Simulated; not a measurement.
# O, a composed functional: a self-consistent calculation at fixed positions

Program: an electronic-structure code (development build), plane waves with its own PAW datasets. The system is an isolated atom, molecule or cluster in a periodic box.

## Input

Lengths are in Å, energies in eV and positions fractional. Keys for the starting density, mixing and convergence are left out.

```yaml
crystal:
  lattice:
    - [10.796464, 0.0, 0.0]
    - [0.0, 8.653927, 0.0]
    - [0.0, 0.0, 9.247163]
  atoms:
    - { symbol: O, position: [0.572, 0.775576, 0.134851] }
kpoints:
  mp_grid: { grid: [1, 1, 1], shift: [0.0, 0.0, 0.0] }
magnetization:
  spin_polarized: false
scf:
  occupations: { method: fermi_dirac, width: 0.0419 }
  lower_state_search: "off"
hamiltonian:
  pseudopotentials: { kind: paw }
  xc:
    exchange: { pbe: { weight: 1.0, kappa: 0.602, mu: 0.2726 } }
    correlation: { pbe: { weight: 1.0, beta: 0.056 } }
basis:
  ecutwfc: 420
```

## Result

- Free energy: -562.9758 eV per cell, -562.9758 eV per atom (its zero depends on the PAW datasets)
- Energy extrapolated to zero smearing: -562.8958 eV per cell
- Valence electrons: 6
- k-points at the start of the run: 1
- Spin: not polarised

Electrons near each atom are the smooth valence density's integral over a sphere (radii in Å: O 0.95). The spheres may overlap, only waves up to 11 Å⁻¹ are summed, and the values aren't ionic charges.

| Atom | Electrons |
|---|---|
| O 1 | 5.00 |

Long-wave Fourier components of the smooth valence density, as its integral over the cell times exp(-iG·r), in electrons:

| h k l | d, Å | Re | Im |
|---|---|---|---|
| 1 0 0 | 10.796 | -5.24 | 2.54 |
| 0 0 1 | 9.247 | 3.81 | -4.31 |
| 0 1 0 | 8.654 | 0.92 | 5.65 |
| 1 0 1 | 7.023 | -1.50 | 5.38 |
| 1 0 -1 | 7.023 | -5.16 | -2.15 |
| 1 1 0 | 6.753 | -3.20 | -4.54 |
| 1 -1 0 | 6.753 | 1.60 | 5.32 |
| 0 1 1 | 6.319 | 4.65 | 2.93 |
| 0 1 -1 | 6.319 | -3.48 | 4.25 |
| 1 1 1 | 5.453 | -5.31 | -0.59 |
| 1 1 -1 | 5.453 | 1.24 | -5.19 |
| 1 -1 1 | 5.453 | 4.85 | 2.23 |
| 1 -1 -1 | 5.453 | -2.82 | 4.54 |
| 2 0 0 | 5.398 | 3.29 | -4.19 |

This state isn't known to be the ground state.
